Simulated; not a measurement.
# CoAuF3, a composed functional: a self-consistent calculation at fixed positions

Program: an electronic-structure code (development build), plane waves with its own PAW datasets. The cell is a known structure type with other elements put in, at an estimated volume. It was generated, and needn't be a real material.

## Input

Lengths are in Å, energies in eV and positions fractional. Keys for the starting density, mixing and convergence are left out.

```yaml
crystal:
  lattice:
    - [3.83754254, 0.0, 0.0]
    - [0.0, 3.83754254, 0.0]
    - [0.0, 0.0, 3.83754254]
  atoms:
    - { symbol: Co, position: [0.5, 0.5, 0.5], spin: 3.0 }
    - { symbol: Au, position: [0.0, 0.0, 0.0] }
    - { symbol: F, position: [0.5, 0.5, 0.0] }
    - { symbol: F, position: [0.0, 0.5, 0.5] }
    - { symbol: F, position: [0.5, 0.0, 0.5] }
kpoints:
  mp_grid: { grid: [5, 5, 5], shift: [0, 0, 0] }
magnetization:
  spin_polarized: true
scf:
  occupations: { method: fermi_dirac }
hamiltonian:
  pseudopotentials: { kind: paw }
  xc:
    exchange: pbe
    correlation: pbe
    exx: [{ coeff: 0.371, omega: 0.877 }, { coeff: 0.099 }]
basis:
  ecutwfc: 420
```

## Result

- Free energy: -20698.3553 eV per cell, -4139.6711 eV per atom (its zero depends on the PAW datasets)
- Energy extrapolated to zero smearing: -20698.3516 eV per cell
- Valence electrons: 57
- k-points at the start of the run: 10
- Spin: collinear
- Total spin moment of the cell: about 3.0 μB

Electrons near each atom are the smooth valence density's integral over a sphere (radii in Å: Co 1.39, Au 1.40, F 0.96). The spheres may overlap, only waves up to 11 Å⁻¹ are summed, and the values aren't ionic charges. The spin moments are the program's own, from other spheres that don't overlap.

| Atom | Electrons | Spin moment, μB |
|---|---|---|
| Co 1 | 17.36 | 2.62 |
| Au 2 | 17.45 | 0.00 |
| F 3 | 6.81 | 0.07 |
| F 4 | 6.81 | 0.07 |
| F 5 | 6.81 | 0.07 |

Long-wave Fourier components of the smooth valence density, as its integral over the cell times exp(-iG·r), in electrons:

| h k l | d, Å | Re | Im |
|---|---|---|---|
| 0 0 1 | 3.837 | -5.84 | 0.00 |
| 0 1 0 | 3.837 | -5.84 | 0.00 |
| 1 0 0 | 3.837 | -5.84 | 0.00 |
| 0 1 1 | 2.714 | 17.5 | 0.00 |
| 0 1 -1 | 2.714 | 17.4 | 0.00 |
| 1 0 1 | 2.714 | 17.4 | 0.00 |
| 1 0 -1 | 2.714 | 17.5 | 0.00 |
| 1 1 0 | 2.714 | 17.4 | 0.00 |
| 1 -1 0 | 2.714 | 17.5 | 0.00 |
| 1 1 1 | 2.216 | 11.4 | 0.00 |
| 1 1 -1 | 2.216 | 11.4 | 0.00 |
| 1 -1 1 | 2.216 | 11.4 | 0.00 |
| 1 -1 -1 | 2.216 | 11.3 | 0.00 |
| 0 0 2 | 1.919 | 27.6 | 0.00 |

This state isn't known to be the ground state.
